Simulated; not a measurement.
# Se2PrRb, PBE: a self-consistent calculation at fixed positions

Program: an electronic-structure code (development build), plane waves with its own PAW datasets. The cell is strained, with displaced atoms. It was generated, and needn't be a real material.

## Input

Lengths are in Å, energies in eV and positions fractional. Keys for the starting density, mixing and convergence are left out.

```yaml
crystal:
  lattice:
    - [4.278631, -0.009534, 0.005424]
    - [-2.147573, 3.7227, 0.013187]
    - [-2.132241, 1.277338, 7.738306]
  atoms:
    - { symbol: Se, position: [0.23855, 0.739111, 0.698404], spin: 0.0 }
    - { symbol: Se, position: [0.809907, 0.230398, 0.315532], spin: 0.0 }
    - { symbol: Pr, position: [0.482101, 0.446822, 0.493474], spin: 2.0 }
    - { symbol: Rb, position: [0.974154, 0.980566, 0.989142], spin: 0.0 }
kpoints:
  mp_grid: { grid: [5, 5, 3], shift: [0.0, 0.0, 0.0] }
magnetization:
  spin_polarized: true
scf:
  occupations: { method: fermi_dirac }
hamiltonian:
  pseudopotentials: { kind: paw }
  xc: pbe
basis:
  ecutwfc: 420
```

## Result

- Free energy: -21146.6417 eV per cell, -5286.6604 eV per atom (its zero depends on the PAW datasets)
- Energy extrapolated to zero smearing: -21146.5609 eV per cell
- Valence electrons: 54
- k-points at the start of the run: 38
- Spin: collinear
- Total spin moment of the cell: about 2.0 μB

Electrons near each atom are the smooth valence density's integral over a sphere (radii in Å: Se 1.40, Pr 1.40, Rb 1.40). The spheres may overlap, only waves up to 11 Å⁻¹ are summed, and the values aren't ionic charges. The spin moments are the program's own, from other spheres that don't overlap.

| Atom | Electrons | Spin moment, μB |
|---|---|---|
| Se 1 | 15.14 | -0.04 |
| Se 2 | 15.21 | -0.04 |
| Pr 3 | 10.48 | 1.97 |
| Rb 4 | 7.47 | 0.00 |

Long-wave Fourier components of the smooth valence density, as its integral over the cell times exp(-iG·r), in electrons:

| h k l | d, Å | Re | Im |
|---|---|---|---|
| 0 0 1 | 7.736 | -14.3 | 0.57 |
| 0 0 2 | 3.868 | -5.79 | 3.00 |
| 1 -1 -1 | 3.670 | 1.14 | 1.13 |
| 0 1 0 | 3.666 | -0.88 | -1.65 |
| 1 0 0 | 3.659 | 3.51 | -0.81 |
| 0 1 1 | 3.549 | -11.4 | 2.32 |
| 1 -1 0 | 3.537 | -11.0 | 4.43 |
| 1 0 -1 | 3.520 | -11.9 | 3.57 |
| 1 -1 -2 | 3.132 | 29.8 | -5.39 |
| 1 0 1 | 3.130 | 28.5 | -1.75 |
| 0 1 -1 | 3.118 | 30.6 | 4.84 |
| 0 1 2 | 2.914 | 12.9 | -1.09 |
| 1 -1 1 | 2.898 | 10.6 | -2.18 |
| 1 0 -2 | 2.885 | 9.02 | -0.75 |

This state isn't known to be the ground state. An open f shell has many self-consistent states, and a run often ends in a higher one.
